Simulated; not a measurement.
# Si2Au8, PBE: a self-consistent calculation at fixed positions

Program: an electronic-structure code (development build), plane waves with its own PAW datasets. The cell is a known structure type with other elements put in, then strained and with its atoms displaced. It was generated, and needn't be a real material.

## Input

Lengths are in Å, energies in eV and positions fractional. Keys for the starting density, mixing and convergence are left out.

```yaml
crystal:
  lattice:
    - [-0.03772, 5.285902, -0.069762]
    - [5.243454, -2.679757, 0.068921]
    - [-0.257828, 2.761391, -8.990874]
  atoms:
    - { symbol: Si, position: [0.916267, 0.748686, 0.767129] }
    - { symbol: Si, position: [0.094701, 0.258605, 0.248792] }
    - { symbol: Au, position: [0.914956, 0.409201, 0.81392] }
    - { symbol: Au, position: [0.294533, 0.022982, 0.698684] }
    - { symbol: Au, position: [0.008364, 0.539206, 0.19926] }
    - { symbol: Au, position: [0.675443, 0.931399, 0.306215] }
    - { symbol: Au, position: [0.726246, 0.632845, 0.585321] }
    - { symbol: Au, position: [0.635323, 0.834723, 0.934043] }
    - { symbol: Au, position: [0.241701, 0.357611, 0.427549] }
    - { symbol: Au, position: [0.325156, 0.177253, 0.068783] }
kpoints:
  mp_grid: { grid: [4, 4, 2], shift: [0.5, 0.0, 0.0] }
magnetization:
  spin_polarized: false
scf:
  occupations: { method: fermi_dirac }
  lower_state_search: "off"
hamiltonian:
  pseudopotentials: { kind: paw }
  xc: pbe
basis:
  ecutwfc: 420
```

## Result

- Free energy: -106454.8248 eV per cell, -10645.4825 eV per atom (its zero depends on the PAW datasets)
- Energy extrapolated to zero smearing: -106454.7974 eV per cell
- Valence electrons: 160
- k-points at the start of the run: 16
- Spin: not polarised

Electrons near each atom are the smooth valence density's integral over a sphere (radii in Å: Si 1.40, Au 1.40). The spheres may overlap, only waves up to 11 Å⁻¹ are summed, and the values aren't ionic charges.

| Atom | Electrons |
|---|---|
| Si 1 | 6.70 |
| Si 2 | 6.92 |
| Au 3 | 17.88 |
| Au 4 | 18.06 |
| Au 5 | 17.91 |
| Au 6 | 17.84 |
| Au 7 | 17.90 |
| Au 8 | 18.01 |
| Au 9 | 18.03 |
| Au 10 | 18.10 |

Long-wave Fourier components of the smooth valence density, as its integral over the cell times exp(-iG·r), in electrons:

| h k l | d, Å | Re | Im |
|---|---|---|---|
| 0 0 1 | 8.952 | 2.31 | 0.61 |
| 0 1 0 | 5.221 | -4.37 | -1.51 |
| 1 -1 1 | 4.627 | 9.23 | -2.74 |
| 0 1 -1 | 4.576 | 19.0 | -5.64 |
| 1 0 1 | 4.546 | -8.86 | -0.79 |
| 1 -1 0 | 4.540 | 7.53 | 1.73 |
| 1 0 0 | 4.527 | 2.90 | 3.55 |
| 0 0 2 | 4.476 | -14.3 | 1.39 |
| 0 1 1 | 4.447 | 3.50 | 0.04 |
| 1 -1 2 | 3.783 | -10.2 | -0.11 |
| 1 0 2 | 3.703 | -40.4 | -6.38 |
| 1 0 -1 | 3.672 | 6.72 | 3.70 |
| 1 -1 -1 | 3.644 | -39.4 | 0.61 |
| 0 1 -2 | 3.455 | -3.70 | -3.20 |

This state isn't known to be the ground state.
